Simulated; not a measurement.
# MgCNi3, PBE +U with spin-orbit coupling: a self-consistent calculation at fixed positions

Program: an electronic-structure code (development build), plane waves with its own PAW datasets. The cell is strained, with displaced atoms. It was generated, and needn't be a real material.

## Input

Lengths are in Å, energies in eV and positions fractional. Keys for the starting density, mixing and convergence are left out.

```yaml
crystal:
  lattice:
    - [3.886613, -0.088157, 0.018228]
    - [-0.088157, 3.915725, -0.05818]
    - [0.018228, -0.05818, 3.961368]
  atoms:
    - { symbol: Mg, position: [0.007768, 0.972138, 0.013462] }
    - { symbol: C, position: [0.509882, 0.54837, 0.500007] }
    - { symbol: Ni, position: [0.994345, 0.507881, 0.503577], spin: 2, spin_axis: [0.0046, -0.01469, 0.99988] }
    - { symbol: Ni, position: [0.542675, 0.035924, 0.50107], spin: 2, spin_axis: [0.0046, -0.01469, 0.99988] }
    - { symbol: Ni, position: [0.52675, 0.515603, 0.015526], spin: 2, spin_axis: [0.0046, -0.01469, 0.99988] }
kpoints:
  mp_grid: { grid: [5, 5, 5], shift: [0.0, 0.5, 0.0] }
magnetization:
  noncollinear: true
  spin_orbit: true
scf:
  occupations: { method: fermi_dirac }
hamiltonian:
  pseudopotentials: { kind: paw_fr }
  xc: pbe
  hubbard:
    projectors: all-electron-ortho-atomic
    sites: [{ species: Ni, l: d, u_eff: 2.49 }]
basis:
  ecutwfc: 420
```

## Result

- Free energy: -19691.7062 eV per cell, -3938.3412 eV per atom (its zero depends on the PAW datasets)
- Energy extrapolated to zero smearing: -19691.6547 eV per cell
- Valence electrons: 68
- k-points at the start of the run: 125
- Spin: spinor wavefunctions, with every site's spin moment under 0.01 μB

Electrons near each atom are the smooth valence density's integral over a sphere (radii in Å: Mg 1.40, C 1.06, Ni 1.38). The spheres may overlap, only waves up to 11 Å⁻¹ are summed, and the values aren't ionic charges.

| Atom | Electrons |
|---|---|
| Mg 1 | 9.05 |
| C 2 | 3.91 |
| Ni 3 | 18.00 |
| Ni 4 | 17.97 |
| Ni 5 | 17.92 |

Eigenvalues of the Hubbard occupation matrices (spin and orbital together):

- Ni 3 3d: 0.81 0.81 0.86 0.86 0.89 0.89 0.95 0.95 0.96 0.96
- Ni 4 3d: 0.81 0.81 0.87 0.87 0.89 0.89 0.95 0.95 0.96 0.96
- Ni 5 3d: 0.81 0.81 0.87 0.87 0.89 0.89 0.95 0.95 0.96 0.96

Long-wave Fourier components of the smooth valence density, as its integral over the cell times exp(-iG·r), in electrons:

| h k l | d, Å | Re | Im |
|---|---|---|---|
| 0 0 1 | 3.960 | -10.2 | -1.72 |
| 0 1 0 | 3.912 | -10.4 | 1.09 |
| 1 0 0 | 3.884 | -9.33 | 6.90 |
| 0 1 -1 | 2.824 | -4.26 | 3.65 |
| 1 -1 0 | 2.820 | -4.44 | -2.49 |
| 1 0 1 | 2.784 | -4.31 | -1.31 |
| 1 0 -1 | 2.761 | -4.61 | -3.10 |
| 0 1 1 | 2.743 | -3.77 | 4.60 |
| 1 1 0 | 2.696 | -3.28 | 3.04 |
| 1 -1 1 | 2.327 | 39.5 | -4.09 |
| 1 -1 -1 | 2.268 | 39.2 | -0.06 |
| 1 1 -1 | 2.244 | 37.5 | -5.35 |
| 1 1 1 | 2.214 | 36.6 | -9.12 |
| 0 0 2 | 1.980 | 37.7 | -3.60 |

This state isn't known to be the ground state.
